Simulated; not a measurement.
# Cs2Y2Cd2Se6, PBE: a self-consistent calculation at fixed positions

Program: an electronic-structure code (development build), plane waves with its own PAW datasets. The cell is disordered. It was generated, and needn't be a real material.

## Input

Lengths are in Å, energies in eV and positions fractional. Keys for the starting density, mixing and convergence are left out.

```yaml
crystal:
  lattice:
    - [7.357633, 0.707028, 0.99814]
    - [-0.306749, 8.5789, 0.340863]
    - [-1.231324, -0.410053, 5.930331]
  atoms:
    - { symbol: Cs, position: [0.96553, 0.260814, 0.060034] }
    - { symbol: Cs, position: [0.171557, 0.97364, 0.558816] }
    - { symbol: "Y", position: [0.206115, 0.564687, 0.7742] }
    - { symbol: "Y", position: [0.712167, 0.659273, 0.957045] }
    - { symbol: Cd, position: [0.496322, 0.368299, 0.092527] }
    - { symbol: Cd, position: [0.582289, 0.090916, 0.810936] }
    - { symbol: Se, position: [0.046875, 0.84452, 0.043652] }
    - { symbol: Se, position: [0.396793, 0.891388, 0.063112] }
    - { symbol: Se, position: [0.707651, 0.834589, 0.520653] }
    - { symbol: Se, position: [0.496126, 0.597997, 0.441487] }
    - { symbol: Se, position: [0.624049, 0.095327, 0.305436] }
    - { symbol: Se, position: [0.397805, 0.302334, 0.512054] }
kpoints:
  mp_grid: { grid: [3, 2, 3], shift: [0.5, 0.0, 0.5] }
magnetization:
  spin_polarized: false
scf:
  occupations: { method: fermi_dirac }
  lower_state_search: "off"
hamiltonian:
  pseudopotentials: { kind: paw }
  xc: pbe
basis:
  ecutwfc: 420
```

## Result

- Free energy: -68365.6532 eV per cell, -5697.1378 eV per atom (its zero depends on the PAW datasets)
- Energy extrapolated to zero smearing: -68365.5200 eV per cell
- Valence electrons: 176
- k-points at the start of the run: 10
- Spin: not polarised

Electrons near each atom are the smooth valence density's integral over a sphere (radii in Å: Cs 1.40, Y 1.40, Cd 1.40, Se 1.40). The spheres may overlap, only waves up to 11 Å⁻¹ are summed, and the values aren't ionic charges.

| Atom | Electrons |
|---|---|
| Cs 1 | 6.70 |
| Cs 2 | 6.71 |
| Y 3 | 8.71 |
| Y 4 | 8.69 |
| Cd 5 | 18.79 |
| Cd 6 | 18.66 |
| Se 7 | 14.96 |
| Se 8 | 14.92 |
| Se 9 | 14.91 |
| Se 10 | 14.87 |
| Se 11 | 14.93 |
| Se 12 | 14.98 |

Long-wave Fourier components of the smooth valence density, as its integral over the cell times exp(-iG·r), in electrons:

| h k l | d, Å | Re | Im |
|---|---|---|---|
| 0 1 0 | 8.572 | 19.2 | 2.72 |
| 1 0 0 | 7.422 | -62.8 | 6.17 |
| 0 0 1 | 6.052 | 11.5 | -7.54 |
| 1 1 0 | 5.796 | 2.39 | 38.5 |
| 1 -1 0 | 5.443 | 6.70 | -9.79 |
| 0 1 -1 | 4.983 | 10.4 | 1.11 |
| 0 1 1 | 4.906 | 2.03 | 3.36 |
| 1 0 -1 | 4.872 | 11.4 | -14.0 |
| 1 0 1 | 4.528 | 17.0 | 4.43 |
| 1 1 -1 | 4.339 | 20.9 | 11.3 |
| 0 2 0 | 4.286 | -2.77 | 12.1 |
| 1 -1 -1 | 4.139 | -21.1 | -15.8 |
| 1 1 1 | 4.048 | 6.55 | -23.1 |
| 1 -1 1 | 3.961 | -31.9 | -31.7 |

This state isn't known to be the ground state.
